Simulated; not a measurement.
# Ag2Ga2Cl8Be, r2SCAN: a self-consistent calculation at fixed positions

Program: an electronic-structure code (development build), plane waves with its own PAW datasets. The cell is a crystal's, with a point defect. It was generated, and needn't be a real material.

## Input

Lengths are in Å, energies in eV and positions fractional. Keys for the starting density, mixing and convergence are left out.

```yaml
crystal:
  lattice:
    - [5.521316, -0.065319, 0.038525]
    - [-0.065319, 5.55931, -0.050777]
    - [0.072614, -0.095707, 10.512089]
  atoms:
    - { symbol: Ag, position: [0.982718, 0.983159, 0.487037] }
    - { symbol: Ag, position: [0.032126, 0.055559, 0.002701] }
    - { symbol: Ga, position: [0.019821, 0.515582, 0.246506] }
    - { symbol: Ga, position: [0.480901, 0.984179, 0.754934] }
    - { symbol: Cl, position: [0.24359, 0.214831, 0.384441] }
    - { symbol: Cl, position: [0.285275, 0.787858, 0.636884] }
    - { symbol: Cl, position: [0.748956, 0.758732, 0.364004] }
    - { symbol: Cl, position: [0.731472, 0.208019, 0.615421] }
    - { symbol: Cl, position: [0.242932, 0.711098, 0.147952] }
    - { symbol: Cl, position: [0.291477, 0.245905, 0.880118] }
    - { symbol: Cl, position: [0.773129, 0.297552, 0.123939] }
    - { symbol: Cl, position: [0.757952, 0.765646, 0.866918] }
    - { symbol: Be, position: [0.924696, 0.481389, 0.765807] }
kpoints:
  mp_grid: { grid: [3, 3, 2], shift: [0.0, 0.0, 0.0] }
magnetization:
  spin_polarized: true
scf:
  occupations: { method: fermi_dirac }
hamiltonian:
  pseudopotentials: { kind: paw }
  xc: r2scan
total_charge: -1
basis:
  ecutwfc: 500
```

## Result

- Free energy: -31548.7643 eV per cell, -2426.8280 eV per atom (its zero depends on the PAW datasets)
- Energy extrapolated to zero smearing: -31548.7144 eV per cell
- Valence electrons: 123
- k-points at the start of the run: 10
- Spin: collinear
- Total spin moment of the cell: about -0.5 μB

Electrons near each atom are the smooth valence density's integral over a sphere (radii in Å: Ag 1.40, Ga 1.40, Cl 1.28, Be 1.31). The spheres may overlap, only waves up to 11 Å⁻¹ are summed, and the values aren't ionic charges. The spin moments are the program's own, from other spheres that don't overlap.

| Atom | Electrons | Spin moment, μB |
|---|---|---|
| Ag 1 | 18.54 | -0.01 |
| Ag 2 | 18.27 | -0.01 |
| Ga 3 | 12.63 | -0.11 |
| Ga 4 | 12.73 | -0.07 |
| Cl 5 | 6.37 | -0.08 |
| Cl 6 | 6.48 | -0.01 |
| Cl 7 | 6.40 | -0.07 |
| Cl 8 | 6.36 | 0.01 |
| Cl 9 | 6.48 | -0.04 |
| Cl 10 | 6.44 | -0.03 |
| Cl 11 | 6.36 | -0.05 |
| Cl 12 | 6.32 | -0.02 |
| Be 13 | 1.46 | 0.21 |

Long-wave Fourier components of the smooth valence density, as its integral over the cell times exp(-iG·r), in electrons:

| h k l | d, Å | Re | Im |
|---|---|---|---|
| 0 0 1 | 10.510 | 0.16 | -0.68 |
| 0 1 0 | 5.558 | 32.9 | -1.80 |
| 1 0 0 | 5.520 | 32.0 | -3.54 |
| 0 0 2 | 5.255 | 7.05 | 3.01 |
| 0 1 -1 | 4.950 | -5.79 | -29.9 |
| 1 0 1 | 4.914 | 0.30 | -29.8 |
| 0 1 1 | 4.877 | -4.80 | 15.5 |
| 1 0 -1 | 4.860 | 1.28 | 20.5 |
| 1 -1 0 | 3.963 | 8.16 | 1.23 |
| 1 1 0 | 3.871 | 5.18 | -5.16 |
| 0 1 -2 | 3.853 | 29.5 | -14.7 |
| 1 0 2 | 3.832 | 27.6 | 2.24 |
| 0 1 2 | 3.784 | 28.2 | -4.98 |
| 1 0 -2 | 3.780 | 27.9 | 0.63 |

This state isn't known to be the ground state.
